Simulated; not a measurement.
# CH3N2, PBE: a self-consistent calculation at fixed positions

Program: an electronic-structure code (development build), plane waves with its own PAW datasets. The cell is a known structure type with other elements put in, then strained and with its atoms displaced. It was generated, and needn't be a real material.

## Input

Lengths are in Å, energies in eV and positions fractional. Keys for the starting density, mixing and convergence are left out.

```yaml
crystal:
  lattice:
    - [1.5075, 2.681564, -0.051801]
    - [-1.636977, 2.756317, -0.027871]
    - [-0.04058, -0.078002, 5.464109]
  atoms:
    - { symbol: C, position: [0.002432, 0.009757, 0.503615] }
    - { symbol: H, position: [0.360575, 0.308818, 0.151113] }
    - { symbol: H, position: [0.636991, 0.622518, 0.832681] }
    - { symbol: H, position: [0.01073, 0.961109, 0.016985] }
    - { symbol: "N", position: [0.308419, 0.350621, 0.798536] }
    - { symbol: "N", position: [0.636973, 0.682424, 0.190882] }
kpoints:
  mp_grid: { grid: [7, 6, 4], shift: [0.0, 0.5, 0.5] }
magnetization:
  spin_polarized: false
scf:
  occupations: { method: cold, width: 0.0728 }
  lower_state_search: "off"
hamiltonian:
  pseudopotentials: { kind: paw }
  xc: pbe
basis:
  ecutwfc: 420
```

## Result

- Free energy: -1050.3593 eV per cell, -175.0599 eV per atom (its zero depends on the PAW datasets)
- Energy extrapolated to zero smearing: -1050.3596 eV per cell
- Valence electrons: 17
- k-points at the start of the run: 84
- Spin: not polarised

Electrons near each atom are the smooth valence density's integral over a sphere (radii in Å: C 1.06, H 0.66, N 1.02). The spheres may overlap, only waves up to 11 Å⁻¹ are summed, and the values aren't ionic charges.

| Atom | Electrons |
|---|---|
| C 1 | 2.83 |
| H 2 | 0.42 |
| H 3 | 0.43 |
| H 4 | 0.38 |
| N 5 | 4.31 |
| N 6 | 4.30 |

Long-wave Fourier components of the smooth valence density, as its integral over the cell times exp(-iG·r), in electrons:

| h k l | d, Å | Re | Im |
|---|---|---|---|
| 0 0 1 | 5.462 | 1.31 | 0.13 |
| 0 1 0 | 2.778 | -1.26 | 0.20 |
| 0 0 2 | 2.731 | -2.77 | -0.52 |
| 1 1 0 | 2.716 | -0.87 | -0.31 |
| 1 0 0 | 2.665 | -1.35 | -0.56 |
| 0 1 -1 | 2.477 | -6.02 | 0.99 |
| 0 1 1 | 2.475 | 1.48 | -0.29 |
| 1 1 -1 | 2.461 | 1.59 | 0.18 |
| 1 0 -1 | 2.422 | -5.89 | -0.72 |
| 1 1 1 | 2.404 | -5.62 | -0.20 |
| 1 0 1 | 2.369 | 1.31 | 0.58 |
| 1 1 -2 | 1.955 | 4.14 | 0.03 |
| 0 1 -2 | 1.948 | 1.09 | 0.28 |
| 0 1 2 | 1.946 | 4.32 | -0.32 |

This state isn't known to be the ground state.
